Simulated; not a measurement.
# Si2Ba2, ωPBEh: a self-consistent calculation at fixed positions

Program: an electronic-structure code (development build), plane waves with its own PAW datasets. The cell is strained, with displaced atoms. It was generated, and needn't be a real material.

## Input

Lengths are in Å, energies in eV and positions fractional. Keys for the starting density, mixing and convergence are left out.

```yaml
crystal:
  lattice:
    - [5.076984, -0.002328, -0.029461]
    - [2.541263, -6.068341, -0.055614]
    - [0.023915, -0.02788, -4.083625]
  atoms:
    - { symbol: Si, position: [0.522846, 0.912432, 0.256761] }
    - { symbol: Si, position: [0.45573, 0.100694, 0.736931] }
    - { symbol: Ba, position: [0.866372, 0.278371, 0.197349] }
    - { symbol: Ba, position: [0.151118, 0.679677, 0.767634] }
kpoints:
  mp_grid: { grid: [3, 2, 3], shift: [0, 0, 0] }
magnetization:
  spin_polarized: false
scf:
  occupations: { method: fermi_dirac }
hamiltonian:
  pseudopotentials: { kind: paw }
  xc: wpbeh
basis:
  ecutwfc: 420
```

## Result

The hybrid ran on the mesh above. Its free energy and density were then corrected to a 4×3×5 mesh, by adding the change that a PBE run showed between the two meshes.

- Free energy: -13175.1778 eV per cell, -3293.7944 eV per atom (its zero depends on the PAW datasets)
- Valence electrons: 28
- k-points at the start of the run: 10
- Spin: not polarised

Electrons near each atom are the smooth valence density's integral over a sphere (radii in Å: Si 1.40, Ba 1.40). The spheres may overlap, only waves up to 11 Å⁻¹ are summed, and the values aren't ionic charges.

| Atom | Electrons |
|---|---|
| Si 1 | 3.35 |
| Si 2 | 3.37 |
| Ba 3 | 7.39 |
| Ba 4 | 7.37 |

Long-wave Fourier components of the smooth valence density, as its integral over the cell times exp(-iG·r), in electrons:

| h k l | d, Å | Re | Im |
|---|---|---|---|
| 0 1 0 | 6.067 | 0.70 | -0.81 |
| 1 1 0 | 4.685 | 2.15 | 0.38 |
| 1 0 0 | 4.682 | 2.82 | -0.73 |
| 0 0 1 | 4.083 | 2.01 | 0.23 |
| 0 1 1 | 3.409 | -6.29 | -2.03 |
| 0 1 -1 | 3.366 | 5.08 | 0.28 |
| 1 2 0 | 3.165 | -8.32 | -1.45 |
| 1 -1 0 | 3.162 | -8.44 | 1.09 |
| 1 1 1 | 3.103 | -5.84 | -0.97 |
| 1 0 1 | 3.086 | 7.16 | 0.41 |
| 1 0 -1 | 3.069 | -4.81 | 0.70 |
| 1 1 -1 | 3.054 | 7.70 | -0.20 |
| 0 2 0 | 3.033 | -4.94 | -1.55 |
| 2 1 0 | 2.538 | 5.53 | 0.19 |

This state isn't known to be the ground state.
